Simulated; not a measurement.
# N4P2Li2As, PBE: a self-consistent calculation at fixed positions

Program: an electronic-structure code (development build), plane waves with its own PAW datasets. The cell is a crystal's, with a point defect. It was generated, and needn't be a real material.

## Input

Lengths are in Å, energies in eV and positions fractional. Keys for the starting density, mixing and convergence are left out.

```yaml
crystal:
  lattice:
    - [-0.005269, 4.866818, -0.142599]
    - [4.990729, -0.005269, 0.064461]
    - [2.442584, 2.541705, -3.721081]
  atoms:
    - { symbol: "N", position: [0.3842, 0.292243, 0.741361] }
    - { symbol: "N", position: [0.706182, 0.144463, 0.22151] }
    - { symbol: "N", position: [0.88479, 0.932958, 0.751393] }
    - { symbol: "N", position: [0.045862, 0.618783, 0.243133] }
    - { symbol: P, position: [0.006993, 0.997014, 0.996127] }
    - { symbol: P, position: [0.750114, 0.259364, 0.478866] }
    - { symbol: Li, position: [0.508465, 0.526841, 0.982239] }
    - { symbol: Li, position: [0.238019, 0.742972, 0.505781] }
    - { symbol: As, position: [0.15166, 0.277567, 0.52941] }
kpoints:
  mp_grid: { grid: [5, 4, 5], shift: [0.0, 0.5, 0.0] }
magnetization:
  spin_polarized: false
scf:
  occupations: { method: fermi_dirac }
  lower_state_search: "off"
hamiltonian:
  pseudopotentials: { kind: paw }
  xc: pbe
basis:
  ecutwfc: 420
```

## Result

- Free energy: -8301.0297 eV per cell, -922.3366 eV per atom (its zero depends on the PAW datasets)
- Energy extrapolated to zero smearing: -8300.9764 eV per cell
- Valence electrons: 51
- k-points at the start of the run: 50
- Spin: not polarised

Electrons near each atom are the smooth valence density's integral over a sphere (radii in Å: N 1.02, P 1.39, Li 1.40, As 1.40). The spheres may overlap, only waves up to 11 Å⁻¹ are summed, and the values aren't ionic charges.

| Atom | Electrons |
|---|---|
| N 1 | 5.30 |
| N 2 | 5.04 |
| N 3 | 5.41 |
| N 4 | 5.21 |
| P 5 | 7.56 |
| P 6 | 6.86 |
| Li 7 | 3.58 |
| Li 8 | 3.10 |
| As 9 | 16.81 |

Long-wave Fourier components of the smooth valence density, as its integral over the cell times exp(-iG·r), in electrons:

| h k l | d, Å | Re | Im |
|---|---|---|---|
| 0 1 0 | 4.180 | 0.39 | -14.8 |
| 1 0 1 | 4.170 | -1.32 | 8.24 |
| 0 1 1 | 4.079 | 6.69 | 14.8 |
| 1 0 0 | 3.948 | 10.1 | -6.33 |
| 0 0 1 | 3.676 | -10.3 | 2.21 |
| 1 -1 0 | 3.483 | 7.71 | 6.59 |
| 1 1 1 | 3.480 | 10.7 | 2.42 |
| 1 -1 1 | 2.609 | -2.05 | 6.42 |
| 1 1 2 | 2.558 | -2.09 | -10.9 |
| 1 1 0 | 2.497 | -2.57 | 6.08 |
| 0 2 1 | 2.495 | 3.75 | -5.64 |
| 1 -1 -1 | 2.455 | -0.77 | -17.2 |
| 2 0 1 | 2.430 | 0.67 | 8.01 |
| 1 0 2 | 2.243 | -0.33 | -10.1 |

This state isn't known to be the ground state.
